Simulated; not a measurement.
# CdPd, r2SCAN: a self-consistent calculation at fixed positions

Program: an electronic-structure code (development build), plane waves with its own PAW datasets. The cell is a slab in vacuum. It was generated, and needn't be a real material.

## Input

Lengths are in Å, energies in eV and positions fractional. Keys for the starting density, mixing and convergence are left out.

```yaml
crystal:
  lattice:
    - [4.204023, 0.0, 0.0]
    - [-0.018668, -3.563478, 0.0]
    - [0.0, 0.0, 17.00616633]
  atoms:
    - { symbol: Cd, position: [0.247654, 0.084334, 0.4998187] }
    - { symbol: Pd, position: [0.744546, 0.483614, 0.5001813] }
kpoints:
  mp_grid: { grid: [4, 5, 1], shift: [0.5, 0.5, 0.0] }
magnetization:
  spin_polarized: false
scf:
  occupations: { method: fermi_dirac }
  lower_state_search: "off"
hamiltonian:
  pseudopotentials: { kind: paw }
  xc: r2scan
efield:
  axis: 3
  dipole_correction: true
  amplitude: -0.236
basis:
  ecutwfc: 500
```

## Result

- Free energy: -15252.5879 eV per cell, -7626.2939 eV per atom (its zero depends on the PAW datasets)
- Energy extrapolated to zero smearing: -15252.5729 eV per cell
- Valence electrons: 38
- k-points at the start of the run: 10
- Spin: not polarised

Electrons near each atom are the smooth valence density's integral over a sphere (radii in Å: Cd 1.40, Pd 1.40). The spheres may overlap, only waves up to 11 Å⁻¹ are summed, and the values aren't ionic charges.

| Atom | Electrons |
|---|---|
| Cd 1 | 18.75 |
| Pd 2 | 17.19 |

Long-wave Fourier components of the smooth valence density, as its integral over the cell times exp(-iG·r), in electrons:

| h k l | d, Å | Re | Im |
|---|---|---|---|
| 0 0 1 | 17.006 | -37.4 | 0.02 |
| 0 0 2 | 8.503 | 35.8 | -0.03 |
| 0 0 3 | 5.669 | -33.4 | 0.03 |
| 0 0 4 | 4.252 | 30.5 | -0.02 |
| 1 0 0 | 4.204 | -0.26 | -1.63 |
| 1 0 1 | 4.081 | 0.22 | 1.64 |
| 1 0 -1 | 4.081 | 0.29 | 1.64 |
| 1 0 2 | 3.768 | -0.18 | -1.68 |
| 1 0 -2 | 3.768 | -0.31 | -1.68 |
| 0 1 0 | 3.563 | -0.28 | -8.91 |
| 0 1 1 | 3.488 | 0.24 | 8.78 |
| 0 1 -1 | 3.488 | 0.25 | 8.84 |
| 0 0 5 | 3.401 | -27.4 | 0.00 |
| 1 0 3 | 3.377 | 0.13 | 1.74 |

This state isn't known to be the ground state.
